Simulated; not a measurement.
# Tl16Sr8, a composed functional: a self-consistent calculation at fixed positions

Program: an electronic-structure code (development build), plane waves with its own PAW datasets. The cell is strained, with displaced atoms. It was generated, and needn't be a real material.

## Input

Lengths are in Å, energies in eV and positions fractional. Keys for the starting density, mixing and convergence are left out.

```yaml
crystal:
  lattice:
    - [5.09301, 8.738368, 0.021513]
    - [-4.890293, 8.62133, -0.02589]
    - [0.038383, -0.002046, 8.093468]
  atoms:
    - { symbol: Tl, position: [0.148276, 0.195896, 0.462222] }
    - { symbol: Tl, position: [0.179556, 0.681608, 0.455871] }
    - { symbol: Tl, position: [0.661768, 0.178796, 0.44559] }
    - { symbol: Tl, position: [0.655525, 0.673756, 0.446316] }
    - { symbol: Tl, position: [0.355394, 0.307267, 0.943901] }
    - { symbol: Tl, position: [0.328319, 0.837712, 0.953295] }
    - { symbol: Tl, position: [0.814599, 0.348172, 0.944364] }
    - { symbol: Tl, position: [0.835191, 0.829889, 0.938988] }
    - { symbol: Tl, position: [0.149007, 0.187327, 0.023394] }
    - { symbol: Tl, position: [0.161375, 0.651031, 0.062162] }
    - { symbol: Tl, position: [0.674616, 0.17976, 0.044514] }
    - { symbol: Tl, position: [0.676238, 0.666149, 0.039869] }
    - { symbol: Tl, position: [0.326795, 0.35766, 0.536993] }
    - { symbol: Tl, position: [0.342297, 0.840775, 0.552399] }
    - { symbol: Tl, position: [0.822507, 0.344509, 0.586008] }
    - { symbol: Tl, position: [0.850827, 0.818239, 0.5512] }
    - { symbol: Sr, position: [0.995063, 0.997627, 0.241871] }
    - { symbol: Sr, position: [0.978025, 0.51311, 0.2455] }
    - { symbol: Sr, position: [0.511589, 0.002879, 0.271182] }
    - { symbol: Sr, position: [0.509125, 0.485011, 0.254532] }
    - { symbol: Sr, position: [0.996763, 0.981461, 0.734125] }
    - { symbol: Sr, position: [0.006257, 0.487407, 0.739295] }
    - { symbol: Sr, position: [0.50608, 0.995707, 0.738206] }
    - { symbol: Sr, position: [0.496549, 0.503735, 0.760124] }
kpoints:
  mp_grid: { grid: [2, 2, 3], shift: [0.0, 0.5, 0.0] }
magnetization:
  spin_polarized: false
scf:
  occupations: { method: fermi_dirac }
  lower_state_search: "off"
hamiltonian:
  pseudopotentials: { kind: paw }
  xc:
    exchange: { pbe: { weight: 1.0, kappa: 0.92, mu: 0.2483 } }
    correlation: pbe
basis:
  ecutwfc: 420
```

## Result

- Free energy: -212447.5091 eV per cell, -8851.9795 eV per atom (its zero depends on the PAW datasets)
- Energy extrapolated to zero smearing: -212447.4204 eV per cell
- Valence electrons: 288
- k-points at the start of the run: 6
- Spin: not polarised

Electrons near each atom are the smooth valence density's integral over a sphere (radii in Å: Tl 1.40, Sr 1.40). The spheres may overlap, only waves up to 11 Å⁻¹ are summed, and the values aren't ionic charges.

| Atom | Electrons |
|---|---|
| Tl 1 | 11.37 |
| Tl 2 | 11.44 |
| Tl 3 | 11.42 |
| Tl 4 | 11.43 |
| Tl 5 | 11.40 |
| Tl 6 | 11.35 |
| Tl 7 | 11.49 |
| Tl 8 | 11.41 |
| Tl 9 | 11.37 |
| Tl 10 | 11.38 |
| Tl 11 | 11.45 |
| Tl 12 | 11.42 |
| Tl 13 | 11.41 |
| Tl 14 | 11.42 |
| Tl 15 | 11.44 |
| Tl 16 | 11.42 |
| Sr 17 | 8.05 |
| Sr 18 | 8.08 |
| Sr 19 | 8.05 |
| Sr 20 | 8.09 |
| Sr 21 | 8.08 |
| Sr 22 | 8.10 |
| Sr 23 | 8.07 |
| Sr 24 | 8.09 |

Long-wave Fourier components of the smooth valence density, as its integral over the cell times exp(-iG·r), in electrons:

| h k l | d, Å | Re | Im |
|---|---|---|---|
| 1 0 0 | 8.741 | -0.11 | 4.89 |
| 1 1 0 | 8.678 | 0.99 | 1.15 |
| 0 1 0 | 8.566 | -6.43 | -0.29 |
| 0 0 1 | 8.093 | -1.53 | 6.00 |
| 1 0 1 | 5.962 | 1.71 | 5.92 |
| 1 1 -1 | 5.921 | -4.89 | -0.05 |
| 1 1 1 | 5.917 | 4.46 | -2.00 |
| 1 0 -1 | 5.915 | 1.36 | 2.54 |
| 0 1 -1 | 5.908 | -2.31 | -4.78 |
| 0 1 1 | 5.858 | 1.10 | -2.63 |
| 2 1 0 | 5.057 | -0.53 | 0.99 |
| 1 -1 0 | 4.990 | -1.11 | -3.64 |
| 1 2 0 | 4.955 | 0.02 | 0.90 |
| 2 0 0 | 4.371 | -19.3 | -1.23 |

This state isn't known to be the ground state.
